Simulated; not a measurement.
# Au3Si3Nd3, PBE: a self-consistent calculation at fixed positions

Program: an electronic-structure code (development build), plane waves with its own PAW datasets. The cell is disordered. It was generated, and needn't be a real material.

## Input

Lengths are in Å, energies in eV and positions fractional. Keys for the starting density, mixing and convergence are left out.

```yaml
crystal:
  lattice:
    - [5.391802, 0.576356, 0.185805]
    - [0.586754, 6.576849, 1.340502]
    - [-0.225188, 0.751742, 5.640333]
  atoms:
    - { symbol: Au, position: [0.413902, 0.655494, 0.592596] }
    - { symbol: Au, position: [0.887139, 0.772631, 0.77031] }
    - { symbol: Au, position: [0.509958, 0.21343, 0.572494] }
    - { symbol: Si, position: [0.425481, 0.329957, 0.079524] }
    - { symbol: Si, position: [0.15806, 0.034038, 0.587385] }
    - { symbol: Si, position: [0.796424, 0.363402, 0.799451] }
    - { symbol: Nd, position: [0.948841, 0.456699, 0.298291] }
    - { symbol: Nd, position: [0.403533, 0.781811, 0.044891] }
    - { symbol: Nd, position: [0.850431, 0.991022, 0.22119] }
kpoints:
  mp_grid: { grid: [4, 3, 4], shift: [0.0, 0.0, 0.5] }
magnetization:
  spin_polarized: false
scf:
  occupations: { method: fermi_dirac }
  lower_state_search: "off"
hamiltonian:
  pseudopotentials: { kind: paw }
  xc: pbe
basis:
  ecutwfc: 420
```

## Result

- Free energy: -63346.0477 eV per cell, -7038.4497 eV per atom (its zero depends on the PAW datasets)
- Energy extrapolated to zero smearing: -63345.2459 eV per cell
- Valence electrons: 111
- k-points at the start of the run: 24
- Spin: not polarised

Electrons near each atom are the smooth valence density's integral over a sphere (radii in Å: Au 1.40, Si 1.40, Nd 1.40). The spheres may overlap, only waves up to 11 Å⁻¹ are summed, and the values aren't ionic charges.

| Atom | Electrons |
|---|---|
| Au 1 | 17.92 |
| Au 2 | 17.93 |
| Au 3 | 17.93 |
| Si 4 | 3.25 |
| Si 5 | 3.57 |
| Si 6 | 3.37 |
| Nd 7 | 11.66 |
| Nd 8 | 11.70 |
| Nd 9 | 11.72 |

Long-wave Fourier components of the smooth valence density, as its integral over the cell times exp(-iG·r), in electrons:

| h k l | d, Å | Re | Im |
|---|---|---|---|
| 0 1 0 | 6.242 | -1.00 | 17.4 |
| 0 0 1 | 5.381 | -16.1 | 11.1 |
| 1 0 0 | 5.310 | -10.2 | 8.17 |
| 0 1 1 | 4.956 | -6.76 | 11.4 |
| 1 1 0 | 4.529 | 6.29 | 13.4 |
| 1 0 -1 | 3.897 | 12.3 | 14.5 |
| 1 1 1 | 3.837 | -14.5 | -7.09 |
| 1 -1 0 | 3.688 | -0.81 | 0.40 |
| 1 0 1 | 3.672 | 14.6 | -7.45 |
| 0 1 -1 | 3.542 | 18.8 | 12.5 |
| 1 -1 -1 | 3.442 | -12.9 | -5.63 |
| 0 2 1 | 3.191 | 13.6 | -10.8 |
| 1 1 -1 | 3.184 | 6.82 | -7.67 |
| 0 2 0 | 3.121 | -20.5 | -4.59 |

This state isn't known to be the ground state.
